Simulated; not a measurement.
# AsP, a composed functional: a self-consistent calculation at fixed positions

Program: an electronic-structure code (development build), plane waves with its own PAW datasets. The cell is a known structure type with other elements put in, at an estimated volume. It was generated, and needn't be a real material.

## Input

Lengths are in Å, energies in eV and positions fractional. Keys for the starting density, mixing and convergence are left out.

```yaml
crystal:
  lattice:
    - [1.859789, 3.221245, 0.0]
    - [-1.859789, 3.221245, 0.0]
    - [0.0, -2.147496, 3.337808]
  atoms:
    - { symbol: As, position: [0.0, 0.0, 0.0] }
    - { symbol: P, position: [0.5, 0.5, 0.5] }
kpoints:
  mp_grid: { grid: [4, 4, 3], shift: [0, 0, 0] }
magnetization:
  spin_polarized: false
scf:
  occupations: { method: fermi_dirac }
hamiltonian:
  pseudopotentials: { kind: paw }
  xc:
    exchange: pbe
    correlation: pbe
    exx: [{ coeff: 0.371, omega: 0.877 }, { coeff: 0.099 }]
basis:
  ecutwfc: 420
```

## Result

The hybrid ran on the mesh above. Its free energy and density were then corrected to a 6×6×5 mesh, by adding the change that a PBE run showed between the two meshes.

- Free energy: -5613.1408 eV per cell, -2806.5704 eV per atom (its zero depends on the PAW datasets)
- Valence electrons: 20
- k-points at the start of the run: 17
- Spin: not polarised

Electrons near each atom are the smooth valence density's integral over a sphere (radii in Å: As 1.40, P 1.39). The spheres may overlap, only waves up to 11 Å⁻¹ are summed, and the values aren't ionic charges.

| Atom | Electrons |
|---|---|
| As 1 | 13.78 |
| P 2 | 4.24 |

Long-wave Fourier components of the smooth valence density, as its integral over the cell times exp(-iG·r), in electrons:

| h k l | d, Å | Re | Im |
|---|---|---|---|
| 0 0 1 | 3.338 | 8.50 | 0.00 |
| 0 1 0 | 3.067 | 8.32 | 0.00 |
| 1 0 0 | 3.067 | 8.32 | 0.00 |
| 1 1 -1 | 3.067 | 8.31 | 0.00 |
| 0 1 -1 | 2.709 | 10.6 | 0.00 |
| 1 0 -1 | 2.709 | 10.6 | 0.00 |
| 1 1 0 | 2.709 | 10.6 | 0.00 |
| 0 1 1 | 1.977 | 7.28 | 0.00 |
| 1 0 1 | 1.977 | 7.28 | 0.00 |
| 1 1 -2 | 1.977 | 7.30 | 0.00 |
| 1 2 -1 | 1.860 | 6.70 | 0.00 |
| 1 -1 0 | 1.860 | 6.69 | 0.00 |
| 2 1 -1 | 1.860 | 6.70 | 0.00 |
| 0 1 -2 | 1.701 | 6.05 | 0.00 |

This state isn't known to be the ground state.
